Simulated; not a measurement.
# O6Pr2Cr2, PBE: a self-consistent calculation at fixed positions

Program: an electronic-structure code (development build), plane waves with its own PAW datasets. The cell is disordered. It was generated, and needn't be a real material.

## Input

Lengths are in Å, energies in eV and positions fractional. Keys for the starting density, mixing and convergence are left out.

```yaml
crystal:
  lattice:
    - [5.999476, -0.361715, 0.041268]
    - [-0.794221, 5.547037, 1.137627]
    - [0.440315, -0.177976, 3.759109]
  atoms:
    - { symbol: O, position: [0.382831, 0.657378, 0.762502] }
    - { symbol: O, position: [0.637155, 0.391486, 0.095545] }
    - { symbol: O, position: [0.478714, 0.158573, 0.375311] }
    - { symbol: O, position: [0.366301, 0.492256, 0.166665] }
    - { symbol: O, position: [0.226529, 0.718111, 0.451808] }
    - { symbol: O, position: [0.587909, 0.002926, 0.671071] }
    - { symbol: Pr, position: [0.214181, 0.047938, 0.958691] }
    - { symbol: Pr, position: [0.903805, 0.362257, 0.532962] }
    - { symbol: Cr, position: [0.56731, 0.824399, 0.191789] }
    - { symbol: Cr, position: [0.86381, 0.845113, 0.583325] }
kpoints:
  mp_grid: { grid: [3, 3, 5], shift: [0.0, 0.0, 0.5] }
magnetization:
  spin_polarized: false
scf:
  occupations: { method: fermi_dirac }
  lower_state_search: "off"
hamiltonian:
  pseudopotentials: { kind: paw }
  xc: pbe
basis:
  ecutwfc: 420
```

## Result

- Free energy: -24014.3659 eV per cell, -2401.4366 eV per atom (its zero depends on the PAW datasets)
- Energy extrapolated to zero smearing: -24013.9857 eV per cell
- Valence electrons: 90
- k-points at the start of the run: 23
- Spin: not polarised

Electrons near each atom are the smooth valence density's integral over a sphere (radii in Å: O 0.95, Pr 1.40, Cr 1.40). The spheres may overlap, only waves up to 11 Å⁻¹ are summed, and the values aren't ionic charges.

| Atom | Electrons |
|---|---|
| O 1 | 5.53 |
| O 2 | 5.52 |
| O 3 | 5.63 |
| O 4 | 5.52 |
| O 5 | 5.61 |
| O 6 | 5.72 |
| Pr 7 | 10.58 |
| Pr 8 | 10.53 |
| Cr 9 | 13.61 |
| Cr 10 | 13.48 |

Long-wave Fourier components of the smooth valence density, as its integral over the cell times exp(-iG·r), in electrons:

| h k l | d, Å | Re | Im |
|---|---|---|---|
| 1 0 0 | 5.822 | -13.2 | 3.51 |
| 0 1 0 | 5.531 | 10.1 | 12.2 |
| 1 -1 0 | 4.529 | -1.82 | 6.68 |
| 0 0 1 | 3.708 | -9.08 | -3.99 |
| 1 1 0 | 3.636 | -2.07 | -0.97 |
| 1 0 1 | 3.376 | -13.8 | 3.55 |
| 0 1 1 | 3.345 | -2.99 | 0.69 |
| 1 0 -1 | 2.926 | -10.3 | -20.9 |
| 1 1 1 | 2.913 | 1.35 | -11.2 |
| 2 0 0 | 2.911 | 2.89 | 5.41 |
| 1 -1 -1 | 2.887 | 6.61 | -2.37 |
| 0 1 -1 | 2.869 | -1.28 | -9.51 |
| 1 -1 1 | 2.851 | 9.31 | -1.26 |
| 2 -1 0 | 2.842 | 4.21 | -6.91 |

This state isn't known to be the ground state.
